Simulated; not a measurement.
# Tl2HgSnSe4, Hartree-Fock: a self-consistent calculation at fixed positions

Program: an electronic-structure code (development build), plane waves with its own PAW datasets. The cell is a known structure type with other elements put in, at an estimated volume. It was generated, and needn't be a real material.

## Input

Lengths are in Å, energies in eV and positions fractional. Keys for the starting density, mixing and convergence are left out.

```yaml
crystal:
  lattice:
    - [-4.008803, 4.008803, 3.416816]
    - [4.008803, -4.008803, 3.416816]
    - [4.008803, 4.008803, -3.416816]
  atoms:
    - { symbol: Tl, position: [0.5, 0.0, 0.5] }
    - { symbol: Tl, position: [0.0, 0.5, 0.5] }
    - { symbol: Hg, position: [0.5, 0.5, 0.0] }
    - { symbol: Sn, position: [0.0, 0.0, 0.0] }
    - { symbol: Se, position: [0.42321, 0.42321, 0.36514] }
    - { symbol: Se, position: [0.57679, 0.94193, 0.0] }
    - { symbol: Se, position: [0.05807, 0.05807, 0.63486] }
    - { symbol: Se, position: [0.94193, 0.57679, 0.0] }
kpoints:
  mp_grid: { grid: [2, 2, 2], shift: [0, 0, 0] }
magnetization:
  spin_polarized: false
scf:
  occupations: { method: fermi_dirac }
hamiltonian:
  pseudopotentials: { kind: paw }
  xc: hf
basis:
  ecutwfc: 420
```

## Result

The hybrid ran on the mesh above. Its free energy and density were then corrected to a 4×4×3 mesh, by adding the change that a PBE run showed between the two meshes.

- Free energy: -63990.2962 eV per cell, -7998.7870 eV per atom (its zero depends on the PAW datasets)
- Valence electrons: 124
- k-points at the start of the run: 4
- Spin: not polarised

Electrons near each atom are the smooth valence density's integral over a sphere (radii in Å: Tl 1.40, Hg 1.40, Sn 1.40, Se 1.40). The spheres may overlap, only waves up to 11 Å⁻¹ are summed, and the values aren't ionic charges.

| Atom | Electrons |
|---|---|
| Tl 1 | 11.14 |
| Tl 2 | 11.14 |
| Hg 3 | 18.43 |
| Sn 4 | 12.01 |
| Se 5 | 15.03 |
| Se 6 | 15.03 |
| Se 7 | 15.03 |
| Se 8 | 15.03 |

Long-wave Fourier components of the smooth valence density, as its integral over the cell times exp(-iG·r), in electrons:

| h k l | d, Å | Re | Im |
|---|---|---|---|
| 1 -1 0 | 5.669 | 17.2 | 0.00 |
| 0 0 1 | 5.669 | 17.2 | 0.00 |
| 0 1 0 | 5.201 | -4.32 | 0.00 |
| 0 1 -1 | 5.201 | -4.32 | 0.00 |
| 1 0 0 | 5.201 | -4.32 | 0.00 |
| 1 0 -1 | 5.201 | -4.32 | 0.00 |
| 1 -1 1 | 4.009 | 8.90 | 0.00 |
| 1 -1 -1 | 4.009 | 8.90 | 0.00 |
| 1 1 -1 | 3.417 | -8.75 | 0.00 |
| 1 -2 0 | 3.175 | -5.38 | 31.0 |
| 1 -2 1 | 3.175 | -5.38 | 31.0 |
| 0 1 1 | 3.175 | -5.38 | 31.0 |
| 0 1 -2 | 3.175 | -5.38 | 31.0 |
| 1 0 1 | 3.175 | -5.38 | 31.0 |

This state isn't known to be the ground state.
